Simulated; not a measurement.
# PdCoF6, PBE +U: a self-consistent calculation at fixed positions

Program: an electronic-structure code (development build), plane waves with its own PAW datasets. The cell is a known structure type with other elements put in, then strained and with its atoms displaced. It was generated, and needn't be a real material.

## Input

Lengths are in Å, energies in eV and positions fractional. Keys for the starting density, mixing and convergence are left out.

```yaml
crystal:
  lattice:
    - [4.906668, 0.082063, 0.004835]
    - [-2.382266, 4.209894, -0.046317]
    - [-0.042928, -2.880616, 4.563476]
  atoms:
    - { symbol: Pd, position: [0.946173, 0.992525, 0.98212] }
    - { symbol: Co, position: [0.526144, 0.987846, 0.482391] }
    - { symbol: F, position: [0.228175, 0.866056, 0.748676] }
    - { symbol: F, position: [0.887613, 0.135162, 0.745883] }
    - { symbol: F, position: [0.701452, 0.529472, 0.771539] }
    - { symbol: F, position: [0.844906, 0.162086, 0.305977] }
    - { symbol: F, position: [0.083193, 0.866858, 0.273176] }
    - { symbol: F, position: [0.346315, 0.454721, 0.25228] }
kpoints:
  mp_grid: { grid: [5, 5, 4], shift: [0.0, 0.5, 0.5] }
magnetization:
  spin_polarized: true
scf:
  occupations: { method: fermi_dirac, width: 0.0258 }
hamiltonian:
  pseudopotentials: { kind: paw }
  xc: pbe
  hubbard:
    projectors: all-electron-ortho-atomic
    sites: [{ species: Co, l: d, u_eff: 5.48 }]
basis:
  ecutwfc: 420
```

## Result

- Free energy: -16939.0183 eV per cell, -2117.3773 eV per atom (its zero depends on the PAW datasets)
- Energy extrapolated to zero smearing: -16939.0183 eV per cell
- Valence electrons: 77
- k-points at the start of the run: 50
- Spin: collinear
- Total spin moment of the cell: about 3.0 μB

Electrons near each atom are the smooth valence density's integral over a sphere (radii in Å: Pd 1.40, Co 1.39, F 0.96). The spheres may overlap, only waves up to 11 Å⁻¹ are summed, and the values aren't ionic charges. The spin moments are the program's own, from other spheres that don't overlap.

| Atom | Electrons | Spin moment, μB |
|---|---|---|
| Pd 1 | 19.20 | 0.03 |
| Co 2 | 16.81 | 2.51 |
| F 3 | 6.68 | 0.01 |
| F 4 | 6.83 | 0.03 |
| F 5 | 6.95 | 0.01 |
| F 6 | 6.86 | 0.03 |
| F 7 | 6.65 | 0.02 |
| F 8 | 6.76 | 0.03 |

Eigenvalues of the Hubbard occupation matrices (spin up; spin down):

- Co 2 3d: 0.98 0.98 0.99 1.00 1.00; 0.04 0.09 0.10 0.97 0.99

Long-wave Fourier components of the smooth valence density, as its integral over the cell times exp(-iG·r), in electrons:

| h k l | d, Å | Re | Im |
|---|---|---|---|
| 0 0 1 | 4.534 | -2.64 | 0.35 |
| 1 0 0 | 4.099 | 8.03 | 7.38 |
| 0 1 -1 | 4.079 | 0.32 | -0.03 |
| 1 -1 0 | 3.988 | 1.98 | 6.56 |
| 1 0 -1 | 3.655 | 29.9 | 0.07 |
| 1 -1 1 | 3.585 | 32.6 | -3.17 |
| 0 1 0 | 3.570 | 29.3 | 0.41 |
| 0 1 -2 | 2.682 | 18.0 | -4.33 |
| 1 0 1 | 2.659 | 13.1 | 2.38 |
| 1 -1 -1 | 2.624 | 15.9 | 0.04 |
| 1 1 -1 | 2.489 | 3.77 | 0.81 |
| 2 -1 0 | 2.452 | 8.25 | 2.31 |
| 1 -2 1 | 2.418 | 9.58 | 2.13 |
| 1 0 -2 | 2.309 | -4.14 | 3.29 |

This state isn't known to be the ground state.
